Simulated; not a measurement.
# Ru2F6, r2SCAN with spin-orbit coupling: a self-consistent calculation at fixed positions

Program: an electronic-structure code (development build), plane waves with its own PAW datasets. The cell is strained, with displaced atoms. It was generated, and needn't be a real material.

## Input

Lengths are in Å, energies in eV and positions fractional. Keys for the starting density, mixing and convergence are left out.

```yaml
crystal:
  lattice:
    - [0.024194, -2.825029, 4.191453]
    - [2.333273, -1.611068, -4.162625]
    - [3.238246, 1.601423, 4.18793]
  atoms:
    - { symbol: Ru, position: [0.003942, 0.983064, 0.977108], spin: 2, spin_axis: [0.00479, -0.5589, 0.82922] }
    - { symbol: Ru, position: [0.532741, 0.524276, 0.489501], spin: 2, spin_axis: [0.00479, -0.5589, 0.82922] }
    - { symbol: F, position: [0.374956, 0.876161, 0.757583] }
    - { symbol: F, position: [0.11811, 0.250487, 0.754286] }
    - { symbol: F, position: [0.796562, 0.615009, 0.735097] }
    - { symbol: F, position: [0.594783, 0.097916, 0.286737] }
    - { symbol: F, position: [0.897163, 0.740409, 0.270724] }
    - { symbol: F, position: [0.253436, 0.430327, 0.243455] }
kpoints:
  mp_grid: { grid: [4, 4, 4], shift: [0.5, 0.0, 0.0] }
magnetization:
  noncollinear: true
  spin_orbit: true
scf:
  occupations: { method: fermi_dirac, width: 0.062 }
hamiltonian:
  pseudopotentials: { kind: paw_fr }
  xc: r2scan
basis:
  ecutwfc: 500
```

## Result

- Free energy: -16622.8145 eV per cell, -2077.8518 eV per atom (its zero depends on the PAW datasets)
- Energy extrapolated to zero smearing: -16622.8117 eV per cell
- Valence electrons: 74
- k-points at the start of the run: 64
- Spin: spinor wavefunctions
- Total spin moment of the cell: about (0.0, -1.1, 1.6) μB

Electrons near each atom are the smooth valence density's integral over a sphere (radii in Å: Ru 1.40, F 0.96). The spheres may overlap, only waves up to 11 Å⁻¹ are summed, and the values aren't ionic charges. The spin moments are the program's own, under a smooth weight round each atom that overlaps its neighbours', so an atom can show some of a neighbour's spin and they needn't add up to the total.

| Atom | Electrons | Spin moment (x, y, z), μB |
|---|---|---|
| Ru 1 | 15.38 | 0.00, -0.40, 0.60 |
| Ru 2 | 15.44 | 0.02, -0.41, 0.60 |
| F 3 | 6.80 | 0.00, -0.10, 0.15 |
| F 4 | 6.76 | 0.00, -0.05, 0.08 |
| F 5 | 6.78 | 0.00, -0.07, 0.11 |
| F 6 | 6.71 | 0.00, -0.06, 0.09 |
| F 7 | 6.83 | 0.00, -0.11, 0.16 |
| F 8 | 6.68 | 0.00, -0.02, 0.04 |

Long-wave Fourier components of the smooth valence density, as its integral over the cell times exp(-iG·r), in electrons:

| h k l | d, Å | Re | Im |
|---|---|---|---|
| 0 0 1 | 4.695 | -2.24 | 1.11 |
| 0 1 0 | 4.180 | -1.16 | 5.19 |
| 1 -1 1 | 4.180 | 2.09 | 2.05 |
| 1 0 0 | 4.142 | 1.88 | 0.41 |
| 1 0 1 | 3.747 | 25.6 | -0.39 |
| 1 -1 0 | 3.716 | 22.5 | -2.77 |
| 0 1 -1 | 3.665 | 23.0 | -3.99 |
| 0 1 1 | 2.765 | 14.9 | 1.77 |
| 1 -1 2 | 2.744 | 16.9 | 0.03 |
| 1 0 -1 | 2.711 | 14.2 | -7.65 |
| 2 -1 1 | 2.527 | 3.30 | -0.56 |
| 1 -2 1 | 2.518 | 0.33 | 1.77 |
| 1 1 0 | 2.511 | 1.09 | -0.46 |
| 1 0 2 | 2.391 | -2.62 | 3.07 |

This state isn't known to be the ground state.
